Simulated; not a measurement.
# PbRb2Cl6, r2SCAN: a self-consistent calculation at fixed positions

Program: an electronic-structure code (development build), plane waves with its own PAW datasets. The cell is disordered. It was generated, and needn't be a real material.

## Input

Lengths are in Å, energies in eV and positions fractional. Keys for the starting density, mixing and convergence are left out.

```yaml
crystal:
  lattice:
    - [7.654035, 0.022118, -0.693192]
    - [-0.846686, 5.366956, -1.57993]
    - [0.587768, 0.15922, 7.030497]
  atoms:
    - { symbol: Pb, position: [0.957746, 0.730361, 0.087687] }
    - { symbol: Rb, position: [0.533787, 0.1621, 0.247005] }
    - { symbol: Rb, position: [0.835268, 0.092139, 0.736066] }
    - { symbol: Cl, position: [0.202476, 0.361874, 0.556493] }
    - { symbol: Cl, position: [0.307958, 0.028662, 0.722553] }
    - { symbol: Cl, position: [0.571296, 0.574589, 0.862126] }
    - { symbol: Cl, position: [0.92343, 0.529076, 0.436077] }
    - { symbol: Cl, position: [0.106696, 0.258057, 0.158952] }
    - { symbol: Cl, position: [0.245012, 0.710352, 0.36601] }
kpoints:
  mp_grid: { grid: [3, 4, 3], shift: [0.5, 0.0, 0.5] }
magnetization:
  spin_polarized: false
scf:
  occupations: { method: fermi_dirac, width: 0.0116 }
  lower_state_search: "off"
hamiltonian:
  pseudopotentials: { kind: paw }
  xc: r2scan
basis:
  ecutwfc: 500
```

## Result

- Free energy: -24984.6099 eV per cell, -2776.0678 eV per atom (its zero depends on the PAW datasets)
- Energy extrapolated to zero smearing: -24984.6045 eV per cell
- Valence electrons: 74
- k-points at the start of the run: 19
- Spin: not polarised

Electrons near each atom are the smooth valence density's integral over a sphere (radii in Å: Pb 1.40, Rb 1.40, Cl 1.28). The spheres may overlap, only waves up to 11 Å⁻¹ are summed, and the values aren't ionic charges.

| Atom | Electrons |
|---|---|
| Pb 1 | 11.70 |
| Rb 2 | 7.43 |
| Rb 3 | 7.44 |
| Cl 4 | 6.03 |
| Cl 5 | 6.03 |
| Cl 6 | 6.13 |
| Cl 7 | 6.21 |
| Cl 8 | 6.18 |
| Cl 9 | 6.16 |

Long-wave Fourier components of the smooth valence density, as the integral over the cell of the density times exp(-iG·r), in electrons:

| h k l | d, Å | Re | Im |
|---|---|---|---|
| 1 0 0 | 7.622 | 12.8 | -5.25 |
| 0 0 1 | 6.790 | 0.41 | -5.38 |
| 0 1 0 | 5.405 | -2.91 | -0.36 |
| 1 0 -1 | 5.178 | 5.33 | 15.6 |
| 1 0 1 | 4.969 | -2.18 | 1.88 |
| 0 1 -1 | 4.933 | -0.32 | 1.01 |
| 1 -1 0 | 4.701 | -1.97 | -7.06 |
| 1 -1 1 | 4.315 | 1.91 | 2.54 |
| 1 1 0 | 4.165 | -7.60 | 6.33 |
| 1 1 -1 | 3.987 | -8.56 | -5.69 |
| 2 0 0 | 3.811 | 5.01 | 3.03 |
| 0 1 1 | 3.760 | 5.99 | 11.5 |
| 1 -1 -1 | 3.532 | 16.8 | -14.7 |
| 0 0 2 | 3.395 | -6.49 | -5.11 |

This state isn't known to be the ground state.
